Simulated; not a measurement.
# Pt2Pd6N2, r2SCAN +U: a self-consistent calculation at fixed positions

Program: an electronic-structure code (development build), plane waves with its own PAW datasets. The cell is a known structure type with other elements put in, at an estimated volume. It was generated, and needn't be a real material.

## Input

Lengths are in Å, energies in eV and positions fractional. Keys for the starting density, mixing and convergence are left out.

```yaml
crystal:
  lattice:
    - [4.055393, 0.0, 0.0]
    - [0.0, 8.110786, 0.0]
    - [0.0, 0.0, 4.055393]
  atoms:
    - { symbol: Pt, position: [0.0, 0.0, 0.0] }
    - { symbol: Pt, position: [0.0, 0.5, 0.0] }
    - { symbol: Pd, position: [0.0, 0.25, 0.5] }
    - { symbol: Pd, position: [0.0, 0.75, 0.5] }
    - { symbol: Pd, position: [0.5, 0.0, 0.5] }
    - { symbol: Pd, position: [0.5, 0.5, 0.5] }
    - { symbol: Pd, position: [0.5, 0.25, 0.0] }
    - { symbol: Pd, position: [0.5, 0.75, 0.0] }
    - { symbol: "N", position: [0.5, 0.25, 0.5] }
    - { symbol: "N", position: [0.5, 0.75, 0.5] }
kpoints:
  mp_grid: { grid: [5, 3, 5], shift: [0.0, 0.0, 0.0] }
magnetization:
  spin_polarized: true
scf:
  occupations: { method: fermi_dirac }
hamiltonian:
  pseudopotentials: { kind: paw }
  xc: r2scan
  hubbard:
    projectors: all-electron-ortho-atomic
    sites:
      - { species: Pd, l: d, u_eff: 1.05 }
      - { species: "N", l: p, u_eff: 0.0 }
    v: [{ species: [Pd, "N"], l: [d, p], v: 0.94, r_cut: 2.433 }]
basis:
  ecutwfc: 500
```

## Result

- Free energy: -67753.7800 eV per cell, -6775.3780 eV per atom (its zero depends on the PAW datasets)
- Energy extrapolated to zero smearing: -67753.6651 eV per cell
- Valence electrons: 154
- k-points at the start of the run: 12
- Spin: collinear, with every site's spin moment under 0.01 μB

Electrons near each atom are the smooth valence density's integral over a sphere (radii in Å: Pt 1.40, Pd 1.40, N 1.02). The spheres may overlap, only waves up to 11 Å⁻¹ are summed, and the values aren't ionic charges.

| Atom | Electrons |
|---|---|
| Pt 1 | 16.96 |
| Pt 2 | 16.96 |
| Pd 3 | 17.62 |
| Pd 4 | 17.62 |
| Pd 5 | 17.61 |
| Pd 6 | 17.61 |
| Pd 7 | 17.62 |
| Pd 8 | 17.62 |
| N 9 | 5.11 |
| N 10 | 5.11 |

Long-wave Fourier components of the smooth valence density, as its integral over the cell times exp(-iG·r), in electrons:

| h k l | d, Å | Re | Im |
|---|---|---|---|
| 0 0 1 | 4.055 | -8.70 | 0.00 |
| 0 2 0 | 4.055 | -8.69 | 0.00 |
| 1 0 0 | 4.055 | -8.70 | 0.00 |
| 0 2 1 | 2.868 | 4.68 | 0.00 |
| 0 2 -1 | 2.868 | 4.68 | 0.00 |
| 1 0 1 | 2.868 | 4.67 | 0.00 |
| 1 0 -1 | 2.868 | 4.67 | 0.00 |
| 1 2 0 | 2.868 | 4.68 | 0.00 |
| 1 -2 0 | 2.868 | 4.68 | 0.00 |
| 1 2 1 | 2.341 | 66.2 | 0.00 |
| 1 2 -1 | 2.341 | 66.2 | 0.00 |
| 1 -2 1 | 2.341 | 66.2 | 0.00 |
| 1 -2 -1 | 2.341 | 66.2 | 0.00 |
| 0 0 2 | 2.028 | 62.8 | 0.00 |

This state isn't known to be the ground state.
